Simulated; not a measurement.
# La2Ge4Si2Li, a composed functional: a self-consistent calculation at fixed positions

Program: an electronic-structure code (development build), plane waves with its own PAW datasets. The cell is strained, with displaced atoms. It was generated, and needn't be a real material.

## Input

Lengths are in Å, energies in eV and positions fractional. Keys for the starting density, mixing and convergence are left out.

```yaml
crystal:
  lattice:
    - [4.273218, -0.017076, 0.00992]
    - [2.179991, -10.220004, -0.180057]
    - [-0.010456, -0.076763, -4.224062]
  atoms:
    - { symbol: La, position: [0.178823, 0.65579, 0.994152] }
    - { symbol: La, position: [0.865184, 0.334033, 0.000593] }
    - { symbol: Ge, position: [0.101917, 0.887511, 0.449734] }
    - { symbol: Ge, position: [0.942255, 0.106061, 0.533205] }
    - { symbol: Ge, position: [0.403242, 0.122235, 0.94894] }
    - { symbol: Ge, position: [0.566053, 0.878011, 0.991811] }
    - { symbol: Si, position: [0.228198, 0.425692, 0.496118] }
    - { symbol: Si, position: [0.736834, 0.582849, 0.495622] }
    - { symbol: Li, position: [0.99836, 0.003612, 0.017453] }
kpoints:
  mp_grid: { grid: [4, 2, 4], shift: [0.0, 0.0, 0.0] }
magnetization:
  spin_polarized: false
scf:
  occupations: { method: fermi_dirac, width: 0.0836 }
  lower_state_search: "off"
hamiltonian:
  pseudopotentials: { kind: paw }
  xc: { exchange: r2scan, correlation: pbesol }
basis:
  ecutwfc: 500
```

## Result

- Free energy: -31272.9540 eV per cell, -3474.7727 eV per atom (its zero depends on the PAW datasets)
- Energy extrapolated to zero smearing: -31272.9142 eV per cell
- Valence electrons: 89
- k-points at the start of the run: 20
- Spin: not polarised

Electrons near each atom are the smooth valence density's integral over a sphere (radii in Å: La 1.40, Ge 1.40, Si 1.40, Li 1.40). The spheres may overlap, only waves up to 11 Å⁻¹ are summed, and the values aren't ionic charges.

| Atom | Electrons |
|---|---|
| La 1 | 8.28 |
| La 2 | 8.30 |
| Ge 3 | 13.11 |
| Ge 4 | 13.15 |
| Ge 5 | 13.03 |
| Ge 6 | 12.96 |
| Si 7 | 3.36 |
| Si 8 | 3.33 |
| Li 9 | 3.80 |

Long-wave Fourier components of the smooth valence density, as its integral over the cell times exp(-iG·r), in electrons:

| h k l | d, Å | Re | Im |
|---|---|---|---|
| 0 1 0 | 10.206 | 26.1 | 0.17 |
| 0 2 0 | 5.103 | 4.37 | -0.51 |
| 0 0 1 | 4.222 | 10.8 | 2.81 |
| 1 1 0 | 4.189 | 5.47 | -5.47 |
| 1 0 0 | 4.175 | 9.28 | -5.60 |
| 0 1 1 | 3.952 | 3.90 | 1.72 |
| 0 1 -1 | 3.852 | -6.98 | -1.92 |
| 1 2 0 | 3.632 | -2.66 | -1.50 |
| 1 -1 0 | 3.605 | -4.86 | 0.24 |
| 0 3 0 | 3.402 | -12.3 | 0.23 |
| 0 2 1 | 3.313 | 1.28 | 0.18 |
| 0 2 -1 | 3.196 | -14.3 | 0.54 |
| 1 0 -1 | 2.987 | -25.6 | 3.84 |
| 1 1 1 | 2.978 | -29.8 | -4.60 |

This state isn't known to be the ground state.
